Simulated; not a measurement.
# YbTl, ωPBEh: a self-consistent calculation at fixed positions

Program: an electronic-structure code (development build), plane waves with its own PAW datasets. The cell matches entry 1527557 of the Crystallography Open Database, at 0.989 times its volume per atom.

## Input

Lengths are in Å, energies in eV and positions fractional. Keys for the starting density, mixing and convergence are left out.

```yaml
crystal:
  lattice:
    - [3.812103, 0.0, 0.0]
    - [0.0, 3.812103, 0.0]
    - [0.0, 0.0, 3.812103]
  atoms:
    - { symbol: Yb, position: [0.5, 0.5, 0.5] }
    - { symbol: Tl, position: [0.0, 0.0, 0.0] }
kpoints:
  mp_grid: { grid: [3, 3, 3], shift: [0, 0, 0] }
magnetization:
  spin_polarized: false
scf:
  occupations: { method: fermi_dirac, width: 0.0179 }
hamiltonian:
  pseudopotentials: { kind: paw }
  xc: wpbeh
basis:
  ecutwfc: 420
```

## Result

The hybrid ran on the mesh above. Its free energy and density were then corrected to a 5×5×5 mesh, by adding the change that a PBE run showed between the two meshes.

- Free energy: -25221.4192 eV per cell, -12610.7096 eV per atom (its zero depends on the PAW datasets)
- Valence electrons: 37
- k-points at the start of the run: 4
- Spin: not polarised

Electrons near each atom are the smooth valence density's integral over a sphere (radii in Å: Yb 1.40, Tl 1.40). The spheres may overlap, only waves up to 11 Å⁻¹ are summed, and the values aren't ionic charges.

| Atom | Electrons |
|---|---|
| Yb 1 | 22.11 |
| Tl 2 | 11.37 |

Long-wave Fourier components of the smooth valence density, as its integral over the cell times exp(-iG·r), in electrons:

| h k l | d, Å | Re | Im |
|---|---|---|---|
| 0 0 1 | 3.812 | -9.97 | 0.00 |
| 0 1 0 | 3.812 | -9.97 | 0.00 |
| 1 0 0 | 3.812 | -9.97 | 0.00 |
| 0 1 1 | 2.696 | 21.5 | 0.00 |
| 0 1 -1 | 2.696 | 21.5 | 0.00 |
| 1 0 1 | 2.696 | 21.5 | 0.00 |
| 1 0 -1 | 2.696 | 21.5 | 0.00 |
| 1 1 0 | 2.696 | 21.5 | 0.00 |
| 1 -1 0 | 2.696 | 21.5 | 0.00 |
| 1 1 1 | 2.201 | -8.84 | 0.00 |
| 1 1 -1 | 2.201 | -8.84 | 0.00 |
| 1 -1 1 | 2.201 | -8.84 | 0.00 |
| 1 -1 -1 | 2.201 | -8.84 | 0.00 |
| 0 0 2 | 1.906 | 14.8 | 0.00 |

This state isn't known to be the ground state.
